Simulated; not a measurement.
# Ta2CoO6W, a composed functional: a self-consistent calculation at fixed positions

Program: an electronic-structure code (development build), plane waves with its own PAW datasets. The cell is a known structure type with other elements put in, at an estimated volume. It was generated, and needn't be a real material.

## Input

Lengths are in Å, energies in eV and positions fractional. Keys for the starting density, mixing and convergence are left out.

```yaml
crystal:
  lattice:
    - [0.0, 3.65749107, 3.65749107]
    - [3.65749107, 0.0, 3.65749107]
    - [3.65749107, 3.65749107, 0.0]
  atoms:
    - { symbol: Ta, position: [0.25, 0.25, 0.25] }
    - { symbol: Ta, position: [0.75, 0.75, 0.75] }
    - { symbol: Co, position: [0.0, 0.0, 0.0] }
    - { symbol: O, position: [0.738, 0.262, 0.262] }
    - { symbol: O, position: [0.262, 0.738, 0.262] }
    - { symbol: O, position: [0.262, 0.738, 0.738] }
    - { symbol: O, position: [0.738, 0.262, 0.738] }
    - { symbol: O, position: [0.262, 0.262, 0.738] }
    - { symbol: O, position: [0.738, 0.738, 0.262] }
    - { symbol: W, position: [0.5, 0.5, 0.5] }
kpoints:
  mp_grid: { grid: [4, 4, 4], shift: [0.0, 0.0, 0.0] }
magnetization:
  spin_polarized: false
scf:
  occupations: { method: gaussian, width: 0.0169 }
  lower_state_search: "off"
hamiltonian:
  pseudopotentials: { kind: paw }
  xc: { exchange: r2scan, correlation: pbe }
basis:
  ecutwfc: 500
```

## Result

- Free energy: -38809.5840 eV per cell, -3880.9584 eV per atom (its zero depends on the PAW datasets)
- Energy extrapolated to zero smearing: -38809.5820 eV per cell
- Valence electrons: 93
- k-points at the start of the run: 8
- Spin: not polarised

Electrons near each atom are the smooth valence density's integral over a sphere (radii in Å: Ta 1.40, Co 1.39, O 0.95, W 1.40). The spheres may overlap, only waves up to 11 Å⁻¹ are summed, and the values aren't ionic charges.

| Atom | Electrons |
|---|---|
| Ta 1 | 10.85 |
| Ta 2 | 10.85 |
| Co 3 | 17.96 |
| O 4 | 6.00 |
| O 5 | 6.00 |
| O 6 | 6.00 |
| O 7 | 6.00 |
| O 8 | 6.00 |
| O 9 | 6.00 |
| W 10 | 16.41 |

Long-wave Fourier components of the smooth valence density, as its integral over the cell times exp(-iG·r), in electrons:

| h k l | d, Å | Re | Im |
|---|---|---|---|
| 0 0 1 | 4.223 | 2.26 | 0.00 |
| 0 1 0 | 4.223 | 2.26 | 0.00 |
| 1 0 0 | 4.223 | 2.26 | 0.00 |
| 1 1 1 | 4.223 | 2.26 | 0.00 |
| 0 1 1 | 3.658 | 16.5 | 0.00 |
| 1 0 1 | 3.658 | 16.5 | 0.00 |
| 1 1 0 | 3.658 | 16.5 | 0.00 |
| 0 1 -1 | 2.586 | 20.6 | 0.00 |
| 1 0 -1 | 2.586 | 20.6 | 0.00 |
| 1 1 2 | 2.586 | 20.6 | 0.00 |
| 1 2 1 | 2.586 | 20.6 | 0.00 |
| 1 -1 0 | 2.586 | 20.6 | 0.00 |
| 2 1 1 | 2.586 | 20.6 | 0.00 |
| 0 1 2 | 2.206 | 6.15 | 0.00 |

This state isn't known to be the ground state.
